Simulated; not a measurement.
# Si4Au4Ce4, PBE: a self-consistent calculation at fixed positions

Program: an electronic-structure code (development build), plane waves with its own PAW datasets. The cell is a known structure type with other elements put in, then strained and with its atoms displaced. It was generated, and needn't be a real material.

## Input

Lengths are in Å, energies in eV and positions fractional. Keys for the starting density, mixing and convergence are left out.

```yaml
crystal:
  lattice:
    - [7.116542, 0.035749, 0.073984]
    - [0.022111, 4.458655, -0.044719]
    - [0.079225, -0.077422, 7.687172]
  atoms:
    - { symbol: Si, position: [0.292287, 0.292104, 0.414783] }
    - { symbol: Si, position: [0.170987, 0.821325, 0.875347] }
    - { symbol: Si, position: [0.841414, 0.213252, 0.097802] }
    - { symbol: Si, position: [0.693746, 0.771148, 0.586423] }
    - { symbol: Au, position: [0.68381, 0.237979, 0.400498] }
    - { symbol: Au, position: [0.767026, 0.746109, 0.907427] }
    - { symbol: Au, position: [0.197736, 0.273672, 0.110163] }
    - { symbol: Au, position: [0.332926, 0.763872, 0.578997] }
    - { symbol: Ce, position: [0.958931, 0.245379, 0.671553] }
    - { symbol: Ce, position: [0.501869, 0.77535, 0.17635] }
    - { symbol: Ce, position: [0.485598, 0.229467, 0.80981] }
    - { symbol: Ce, position: [0.003506, 0.722119, 0.309362] }
kpoints:
  mp_grid: { grid: [3, 4, 3], shift: [0.5, 0.5, 0.0] }
magnetization:
  spin_polarized: false
scf:
  occupations: { method: fermi_dirac }
  lower_state_search: "off"
hamiltonian:
  pseudopotentials: { kind: paw }
  xc: pbe
basis:
  ecutwfc: 420
```

## Result

- Free energy: -81449.6223 eV per cell, -6787.4685 eV per atom (its zero depends on the PAW datasets)
- Energy extrapolated to zero smearing: -81449.2226 eV per cell
- Valence electrons: 140
- k-points at the start of the run: 18
- Spin: not polarised

Electrons near each atom are the smooth valence density's integral over a sphere (radii in Å: Si 1.40, Au 1.40, Ce 1.40). The spheres may overlap, only waves up to 11 Å⁻¹ are summed, and the values aren't ionic charges.

| Atom | Electrons |
|---|---|
| Si 1 | 3.53 |
| Si 2 | 3.29 |
| Si 3 | 3.41 |
| Si 4 | 3.55 |
| Au 5 | 18.05 |
| Au 6 | 18.06 |
| Au 7 | 18.09 |
| Au 8 | 18.09 |
| Ce 9 | 9.44 |
| Ce 10 | 9.42 |
| Ce 11 | 9.43 |
| Ce 12 | 9.45 |

Long-wave Fourier components of the smooth valence density, as the integral over the cell of the density times exp(-iG·r), in electrons:

| h k l | d, Å | Re | Im |
|---|---|---|---|
| 0 0 1 | 7.685 | -2.39 | -3.15 |
| 1 0 0 | 7.115 | -7.12 | 2.96 |
| 1 0 1 | 5.276 | 3.04 | -2.41 |
| 1 0 -1 | 5.168 | 11.4 | 4.35 |
| 0 1 0 | 4.458 | 2.17 | -0.08 |
| 0 1 -1 | 3.890 | 10.6 | -1.98 |
| 0 0 2 | 3.842 | 5.58 | -1.00 |
| 0 1 1 | 3.822 | -13.8 | 3.97 |
| 1 1 0 | 3.795 | -5.39 | -2.59 |
| 1 -1 0 | 3.760 | -2.35 | 6.34 |
| 2 0 0 | 3.558 | -20.8 | -0.16 |
| 1 -1 1 | 3.416 | 37.6 | 2.73 |
| 1 1 -1 | 3.411 | -41.2 | -1.54 |
| 1 0 2 | 3.411 | -41.4 | -1.95 |

This state isn't known to be the ground state. Spin polarisation was switched off, and a magnetic state may lie much lower.
